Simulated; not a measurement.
# Sr2RuO4, PBE: a self-consistent calculation at fixed positions

Program: an electronic-structure code (development build), plane waves with its own PAW datasets. The cell is strained, with displaced atoms. It was generated, and needn't be a real material.

## Input

Lengths are in Å, energies in eV and positions fractional. Keys for the starting density, mixing and convergence are left out.

```yaml
crystal:
  lattice:
    - [0.002021, 3.930244, 0.001777]
    - [3.94647, 0.002021, 0.00127]
    - [1.972155, 1.963209, -6.473915]
  atoms:
    - { symbol: Sr, position: [0.346166, 0.342306, 0.296305] }
    - { symbol: Sr, position: [0.661254, 0.666644, 0.702162] }
    - { symbol: Ru, position: [0.996081, 0.983947, 0.001325] }
    - { symbol: O, position: [0.513055, 0.001379, 0.011398] }
    - { symbol: O, position: [0.982477, 0.512911, 0.008615] }
    - { symbol: O, position: [0.161766, 0.158957, 0.694209] }
    - { symbol: O, position: [0.830712, 0.85784, 0.306959] }
kpoints:
  mp_grid: { grid: [5, 5, 3], shift: [0.5, 0.0, 0.5] }
magnetization:
  spin_polarized: true
  magnetic_field: -245.94
scf:
  occupations: { method: fermi_dirac }
hamiltonian:
  pseudopotentials: { kind: paw }
  xc: pbe
basis:
  ecutwfc: 420
```

## Result

- Free energy: -15241.1773 eV per cell, -2177.3110 eV per atom (its zero depends on the PAW datasets)
- Energy extrapolated to zero smearing: -15241.1264 eV per cell
- Valence electrons: 60
- k-points at the start of the run: 38
- Spin: collinear
- Total spin moment of the cell: about -1.7 μB

Electrons near each atom are the smooth valence density's integral over a sphere (radii in Å: Sr 1.40, Ru 1.40, O 0.95). The spheres may overlap, only waves up to 11 Å⁻¹ are summed, and the values aren't ionic charges. The spin moments are the program's own, from other spheres that don't overlap.

| Atom | Electrons | Spin moment, μB |
|---|---|---|
| Sr 1 | 8.06 | -0.01 |
| Sr 2 | 8.04 | 0.00 |
| Ru 3 | 15.97 | -0.84 |
| O 4 | 5.74 | -0.14 |
| O 5 | 5.76 | -0.16 |
| O 6 | 5.64 | -0.05 |
| O 7 | 5.65 | -0.04 |

Long-wave Fourier components of the smooth valence density, as its integral over the cell times exp(-iG·r), in electrons:

| h k l | d, Å | Re | Im |
|---|---|---|---|
| 0 0 1 | 6.475 | 16.7 | -0.86 |
| 0 1 0 | 3.776 | 11.0 | 1.35 |
| 0 1 1 | 3.774 | 9.13 | 1.18 |
| 1 0 0 | 3.762 | 9.92 | 1.50 |
| 1 0 1 | 3.760 | 10.2 | 1.51 |
| 0 0 2 | 3.238 | 3.68 | -1.35 |
| 0 1 -1 | 2.914 | 9.22 | 1.53 |
| 0 1 2 | 2.912 | 8.68 | 1.33 |
| 1 0 -1 | 2.908 | 8.95 | 0.58 |
| 1 0 2 | 2.905 | 9.08 | 0.83 |
| 1 1 1 | 2.786 | 17.3 | 1.17 |
| 1 -1 0 | 2.783 | 17.4 | -0.50 |
| 1 1 0 | 2.560 | -6.42 | 1.53 |
| 1 1 2 | 2.558 | -3.36 | 2.26 |

This state isn't known to be the ground state.
